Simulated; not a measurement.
# F6CrHg, PBE +U: a self-consistent calculation at fixed positions

Program: an electronic-structure code (development build), plane waves with its own PAW datasets. The cell is a slab in vacuum. It was generated, and needn't be a real material.

## Input

Lengths are in Å, energies in eV and positions fractional. Keys for the starting density, mixing and convergence are left out.

```yaml
crystal:
  lattice:
    - [5.136847, 0.0, 0.0]
    - [-0.163665, -5.547829, 0.0]
    - [0.0, 0.0, 19.83272469]
  atoms:
    - { symbol: F, position: [0.001884, 0.580886, 0.50512609] }
    - { symbol: F, position: [0.530407, 0.447583, 0.57072201] }
    - { symbol: F, position: [0.490558, 0.65736, 0.45181726] }
    - { symbol: F, position: [0.361406, 0.880678, 0.57141542] }
    - { symbol: F, position: [0.829595, 0.010134, 0.50941555] }
    - { symbol: F, position: [0.336249, 0.154752, 0.42858458] }
    - { symbol: Cr, position: [0.704764, 0.72994, 0.53649999] }
    - { symbol: Hg, position: [0.141248, 0.217659, 0.53080143] }
kpoints:
  mp_grid: { grid: [4, 3, 1], shift: [0.0, 0.5, 0.0] }
magnetization:
  spin_polarized: true
scf:
  occupations: { method: gaussian, width: 0.0309 }
hamiltonian:
  pseudopotentials: { kind: paw }
  xc: pbe
  hubbard:
    projectors: all-electron-ortho-atomic
    sites: [{ species: Cr, l: d, u_eff: 4.24 }]
efield:
  axis: 3
  dipole_correction: true
  amplitude: -0.04
basis:
  ecutwfc: 420
```

## Result

- Free energy: -22033.9552 eV per cell, -2754.2444 eV per atom (its zero depends on the PAW datasets)
- Energy extrapolated to zero smearing: -22033.9529 eV per cell
- Valence electrons: 76
- k-points at the start of the run: 7
- Spin: collinear
- Total spin moment of the cell: about 2.0 μB

Electrons near each atom are the smooth valence density's integral over a sphere (radii in Å: F 0.96, Cr 1.40, Hg 1.40). The spheres may overlap, only waves up to 11 Å⁻¹ are summed, and the values aren't ionic charges. The spin moments are the program's own, from other spheres that don't overlap.

| Atom | Electrons | Spin moment, μB |
|---|---|---|
| F 1 | 6.70 | -0.02 |
| F 2 | 6.68 | -0.02 |
| F 3 | 6.51 | -0.34 |
| F 4 | 6.64 | -0.03 |
| F 5 | 6.81 | 0.00 |
| F 6 | 6.42 | -0.52 |
| Cr 7 | 13.99 | 2.23 |
| Hg 8 | 18.44 | -0.03 |

Eigenvalues of the Hubbard occupation matrices (spin up; spin down):

- Cr 7 3d: 0.28 0.29 0.92 0.96 0.97; 0.06 0.08 0.10 0.14 0.22

Long-wave Fourier components of the smooth valence density, as its integral over the cell times exp(-iG·r), in electrons:

| h k l | d, Å | Re | Im |
|---|---|---|---|
| 0 0 1 | 19.833 | -72.2 | 8.36 |
| 0 0 2 | 9.916 | 61.5 | -15.5 |
| 0 0 3 | 6.611 | -46.2 | 20.6 |
| 0 1 0 | 5.548 | 1.36 | 0.36 |
| 0 1 1 | 5.343 | -2.50 | -1.06 |
| 0 1 -1 | 5.343 | 0.03 | 0.15 |
| 1 0 0 | 5.135 | -3.83 | -5.89 |
| 1 0 1 | 4.971 | 1.09 | 5.27 |
| 1 0 -1 | 4.971 | 3.43 | 4.58 |
| 0 0 4 | 4.958 | 29.3 | -23.3 |
| 0 1 2 | 4.842 | 2.90 | 1.57 |
| 0 1 -2 | 4.842 | -1.07 | -0.19 |
| 1 0 2 | 4.560 | 4.19 | -3.38 |
| 1 0 -2 | 4.560 | -0.13 | -1.23 |

This state isn't known to be the ground state.
